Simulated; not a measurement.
# Ni4Nd2, PBE: a self-consistent calculation at fixed positions

Program: an electronic-structure code (development build), plane waves with its own PAW datasets. The cell is a known structure type with other elements put in, then strained and with its atoms displaced. It was generated, and needn't be a real material.

## Input

Lengths are in Å, energies in eV and positions fractional. Keys for the starting density, mixing and convergence are left out.

```yaml
crystal:
  lattice:
    - [-0.122234, 3.92032, 3.767325]
    - [3.789939, 0.085912, 3.559178]
    - [3.81465, 3.736885, 0.061201]
  atoms:
    - { symbol: Ni, position: [0.632671, 0.62153, 0.634691] }
    - { symbol: Ni, position: [0.130389, 0.635851, 0.60004] }
    - { symbol: Ni, position: [0.616418, 0.596012, 0.121077] }
    - { symbol: Ni, position: [0.639024, 0.126863, 0.609613] }
    - { symbol: Nd, position: [0.00069, 0.990647, 0.007018] }
    - { symbol: Nd, position: [0.25383, 0.233725, 0.25947] }
kpoints:
  mp_grid: { grid: [4, 4, 4], shift: [0.5, 0.0, 0.0] }
magnetization:
  spin_polarized: false
scf:
  occupations: { method: fermi_dirac }
  lower_state_search: "off"
hamiltonian:
  pseudopotentials: { kind: paw }
  xc: pbe
basis:
  ecutwfc: 420
```

## Result

- Free energy: -38019.6255 eV per cell, -6336.6042 eV per atom (its zero depends on the PAW datasets)
- Energy extrapolated to zero smearing: -38019.0479 eV per cell
- Valence electrons: 100
- k-points at the start of the run: 32
- Spin: not polarised

Electrons near each atom are the smooth valence density's integral over a sphere (radii in Å: Ni 1.38, Nd 1.40). The spheres may overlap, only waves up to 11 Å⁻¹ are summed, and the values aren't ionic charges.

| Atom | Electrons |
|---|---|
| Ni 1 | 17.53 |
| Ni 2 | 17.51 |
| Ni 3 | 17.56 |
| Ni 4 | 17.55 |
| Nd 5 | 11.66 |
| Nd 6 | 11.67 |

Long-wave Fourier components of the smooth valence density, as the integral over the cell of the density times exp(-iG·r), in electrons:

| h k l | d, Å | Re | Im |
|---|---|---|---|
| 1 0 0 | 4.538 | -12.3 | 13.1 |
| 1 1 1 | 4.349 | -8.14 | -16.7 |
| 0 0 1 | 4.248 | -14.9 | 10.3 |
| 0 1 0 | 4.207 | -13.2 | 11.5 |
| 0 1 1 | 3.860 | -3.64 | -0.52 |
| 1 0 1 | 3.777 | -4.52 | 0.21 |
| 1 1 0 | 3.624 | 6.09 | 0.07 |
| 1 -1 0 | 2.732 | 11.3 | -3.11 |
| 2 1 1 | 2.714 | 10.8 | 4.30 |
| 1 0 -1 | 2.693 | 11.2 | 0.29 |
| 1 1 2 | 2.669 | 11.3 | 1.75 |
| 1 2 1 | 2.594 | 9.31 | 7.23 |
| 0 1 -1 | 2.526 | 9.89 | -1.02 |
| 1 -1 -1 | 2.367 | 25.0 | 17.3 |

This state isn't known to be the ground state. Spin polarisation was switched off, and a magnetic state may lie much lower.
